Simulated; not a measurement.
# K2SBr6, PBE: a self-consistent calculation at fixed positions

Program: an electronic-structure code (development build), plane waves with its own PAW datasets. The cell is a known structure type with other elements put in, then strained and with its atoms displaced. It was generated, and needn't be a real material.

## Input

Lengths are in Å, energies in eV and positions fractional. Keys for the starting density, mixing and convergence are left out.

```yaml
crystal:
  lattice:
    - [-0.029882, 5.014861, 5.022498]
    - [5.028902, -0.015276, 5.007892]
    - [5.034764, 5.006116, -0.021138]
  atoms:
    - { symbol: K, position: [0.247088, 0.249388, 0.253876] }
    - { symbol: K, position: [0.745201, 0.753516, 0.745395] }
    - { symbol: S, position: [0.998874, 0.992552, 0.022622] }
    - { symbol: Br, position: [0.741328, 0.239302, 0.250184] }
    - { symbol: Br, position: [0.263501, 0.745532, 0.240049] }
    - { symbol: Br, position: [0.24643, 0.744985, 0.753987] }
    - { symbol: Br, position: [0.757438, 0.24979, 0.743467] }
    - { symbol: Br, position: [0.257592, 0.223933, 0.756672] }
    - { symbol: Br, position: [0.755183, 0.76408, 0.234635] }
kpoints:
  mp_grid: { grid: [3, 3, 3], shift: [0.5, 0.5, 0.0] }
magnetization:
  spin_polarized: false
scf:
  occupations: { method: fermi_dirac }
  lower_state_search: "off"
hamiltonian:
  pseudopotentials: { kind: paw }
  xc: pbe
basis:
  ecutwfc: 420
```

## Result

- Free energy: -20683.3015 eV per cell, -2298.1446 eV per atom (its zero depends on the PAW datasets)
- Energy extrapolated to zero smearing: -20683.3009 eV per cell
- Valence electrons: 66
- k-points at the start of the run: 14
- Spin: not polarised

Electrons near each atom are the smooth valence density's integral over a sphere (radii in Å: K 1.40, S 1.32, Br 1.40). The spheres may overlap, only waves up to 11 Å⁻¹ are summed, and the values aren't ionic charges.

| Atom | Electrons |
|---|---|
| K 1 | 7.80 |
| K 2 | 7.80 |
| S 3 | 5.15 |
| Br 4 | 6.06 |
| Br 5 | 6.05 |
| Br 6 | 6.02 |
| Br 7 | 6.02 |
| Br 8 | 6.06 |
| Br 9 | 6.08 |

Long-wave Fourier components of the smooth valence density, as its integral over the cell times exp(-iG·r), in electrons:

| h k l | d, Å | Re | Im |
|---|---|---|---|
| 1 0 0 | 5.829 | 4.07 | 0.00 |
| 0 0 1 | 5.815 | 5.21 | -0.43 |
| 0 1 0 | 5.806 | 6.25 | 0.25 |
| 1 1 1 | 5.783 | 5.99 | -0.23 |
| 0 1 1 | 5.047 | 0.41 | 0.66 |
| 1 1 0 | 5.026 | 0.48 | 0.42 |
| 1 0 1 | 5.018 | 0.39 | -0.68 |
| 1 0 -1 | 3.574 | 6.90 | -0.03 |
| 1 -1 0 | 3.567 | 6.88 | 0.39 |
| 0 1 -1 | 3.553 | 7.04 | 1.10 |
| 1 1 2 | 3.550 | 6.91 | -0.95 |
| 2 1 1 | 3.549 | 6.88 | 1.66 |
| 1 2 1 | 3.549 | 7.17 | -1.31 |
| 1 -1 -1 | 3.050 | 1.72 | 0.28 |

This state isn't known to be the ground state.
